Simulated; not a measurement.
# In5IrTm, a composed functional +U: a self-consistent calculation at fixed positions

Program: an electronic-structure code (development build), plane waves with its own PAW datasets. The cell is a known structure type with other elements put in, then strained and with its atoms displaced. It was generated, and needn't be a real material.

## Input

Lengths are in Å, energies in eV and positions fractional. Keys for the starting density, mixing and convergence are left out.

```yaml
crystal:
  lattice:
    - [4.581257, 0.033701, -0.01417]
    - [0.033701, 4.565075, -0.013282]
    - [-0.022705, -0.021282, 7.212647]
  atoms:
    - { symbol: In, position: [0.497822, 0.484179, 0.989054] }
    - { symbol: Ir, position: [0.005636, 0.014966, 0.505777] }
    - { symbol: In, position: [0.491772, 0.001241, 0.299112] }
    - { symbol: In, position: [0.979169, 0.470642, 0.278054] }
    - { symbol: In, position: [0.492516, 0.989778, 0.701852] }
    - { symbol: In, position: [0.023316, 0.536399, 0.686516] }
    - { symbol: Tm, position: [0.966351, 0.020713, 0.988415] }
kpoints:
  mp_grid: { grid: [4, 4, 3], shift: [0.0, 0.0, 0.0] }
magnetization:
  spin_polarized: false
scf:
  occupations: { method: fermi_dirac, width: 0.0672 }
hamiltonian:
  pseudopotentials: { kind: paw }
  xc:
    exchange: { pbe: { weight: 1.0, kappa: 0.544, mu: 0.1886 } }
    correlation: lyp
  hubbard:
    projectors: all-electron-ortho-atomic
    sites: [{ species: Tm, l: f, u_eff: 6.48 }]
basis:
  ecutwfc: 420
```

## Result

- Free energy: -52530.5545 eV per cell, -7504.3649 eV per atom (its zero depends on the PAW datasets)
- Energy extrapolated to zero smearing: -52530.4994 eV per cell
- Valence electrons: 105
- k-points at the start of the run: 26
- Spin: not polarised

Electrons near each atom are the smooth valence density's integral over a sphere (radii in Å: In 1.40, Ir 1.40, Tm 1.40). The spheres may overlap, only waves up to 11 Å⁻¹ are summed, and the values aren't ionic charges.

| Atom | Electrons |
|---|---|
| In 1 | 11.60 |
| Ir 2 | 16.17 |
| In 3 | 11.64 |
| In 4 | 11.64 |
| In 5 | 11.70 |
| In 6 | 11.72 |
| Tm 7 | 21.02 |

Eigenvalues of the Hubbard occupation matrices (for one spin):

- Tm 7 4f: 0.38 0.99 0.99 1.00 1.00 1.00 1.00

Long-wave Fourier components of the smooth valence density, as its integral over the cell times exp(-iG·r), in electrons:

| h k l | d, Å | Re | Im |
|---|---|---|---|
| 0 0 1 | 7.213 | 3.77 | 2.20 |
| 1 0 0 | 4.581 | 21.9 | 2.27 |
| 0 1 0 | 4.565 | 22.8 | -3.76 |
| 1 0 -1 | 3.878 | -5.72 | 4.19 |
| 0 1 -1 | 3.867 | -0.20 | -4.51 |
| 1 0 1 | 3.856 | -1.48 | 5.15 |
| 0 1 1 | 3.847 | -7.98 | -0.98 |
| 0 0 2 | 3.606 | 8.94 | -0.28 |
| 1 1 0 | 3.257 | 3.78 | 0.07 |
| 1 -1 0 | 3.210 | 2.00 | 4.88 |
| 1 1 -1 | 2.978 | 26.1 | 0.47 |
| 1 1 1 | 2.959 | 17.1 | 5.71 |
| 1 -1 -1 | 2.933 | 20.8 | 1.90 |
| 1 -1 1 | 2.932 | 20.9 | 6.68 |

This state isn't known to be the ground state.
